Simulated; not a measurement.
# Te6Br2Sn2Se, a composed functional: a self-consistent calculation at fixed positions

Program: an electronic-structure code (development build), plane waves with its own PAW datasets. The cell is a crystal's, with a point defect. It was generated, and needn't be a real material.

## Input

Lengths are in Å, energies in eV and positions fractional. Keys for the starting density, mixing and convergence are left out.

```yaml
crystal:
  lattice:
    - [7.509994, 0.016435, -0.039757]
    - [-3.740764, 6.471866, 0.203679]
    - [-3.790043, 2.36422, 7.579128]
  atoms:
    - { symbol: Te, position: [0.938563, 0.733968, 0.75566] }
    - { symbol: Te, position: [0.285032, 0.455413, 0.735328] }
    - { symbol: Te, position: [0.517362, 0.062257, 0.757795] }
    - { symbol: Te, position: [0.089941, 0.295766, 0.235803] }
    - { symbol: Te, position: [0.713564, 0.540592, 0.256952] }
    - { symbol: Te, position: [0.478945, 0.91631, 0.24855] }
    - { symbol: Br, position: [0.357654, 0.68541, 0.993909] }
    - { symbol: Br, position: [0.688689, 0.31827, 0.007824] }
    - { symbol: Sn, position: [0.057017, 0.976798, 0.164204] }
    - { symbol: Sn, position: [0.938038, 0.071774, 0.816129] }
    - { symbol: Se, position: [0.408575, 0.326603, 0.078579] }
kpoints:
  mp_grid: { grid: [3, 3, 3], shift: [0.5, 0.5, 0.5] }
magnetization:
  spin_polarized: false
scf:
  occupations: { method: fermi_dirac }
  lower_state_search: "off"
hamiltonian:
  pseudopotentials: { kind: paw }
  xc: { exchange: rpw86, correlation: none }
basis:
  ecutwfc: 420
```

## Result

- Free energy: -64718.8698 eV per cell, -5883.5336 eV per atom (its zero depends on the PAW datasets)
- Energy extrapolated to zero smearing: -64718.7184 eV per cell
- Valence electrons: 154
- k-points at the start of the run: 14
- Spin: not polarised

Electrons near each atom are the smooth valence density's integral over a sphere (radii in Å: Te 1.40, Br 1.40, Sn 1.40, Se 1.40). The spheres may overlap, only waves up to 11 Å⁻¹ are summed, and the values aren't ionic charges.

| Atom | Electrons |
|---|---|
| Te 1 | 14.00 |
| Te 2 | 14.11 |
| Te 3 | 14.01 |
| Te 4 | 14.11 |
| Te 5 | 14.15 |
| Te 6 | 13.99 |
| Br 7 | 6.17 |
| Br 8 | 6.16 |
| Sn 9 | 12.40 |
| Sn 10 | 12.32 |
| Se 11 | 15.34 |

Long-wave Fourier components of the smooth valence density, as its integral over the cell times exp(-iG·r), in electrons:

| h k l | d, Å | Re | Im |
|---|---|---|---|
| 0 0 1 | 7.489 | 37.0 | -6.37 |
| 1 -1 -1 | 6.292 | 17.4 | 2.95 |
| 1 0 0 | 6.284 | -4.45 | -9.18 |
| 0 1 0 | 6.128 | 4.20 | -14.2 |
| 0 1 1 | 5.751 | -5.40 | -6.63 |
| 1 0 -1 | 5.586 | -4.59 | -13.3 |
| 1 -1 0 | 5.525 | 18.7 | -1.79 |
| 1 -1 -2 | 4.326 | 6.75 | 7.43 |
| 1 0 1 | 4.293 | -4.19 | 1.07 |
| 0 1 -1 | 4.128 | 8.68 | -17.0 |
| 0 1 2 | 3.793 | -19.2 | -0.34 |
| 2 -1 -1 | 3.755 | -9.11 | -4.22 |
| 1 1 0 | 3.749 | -7.58 | 9.32 |
| 0 0 2 | 3.744 | -62.2 | -13.1 |

This state isn't known to be the ground state.
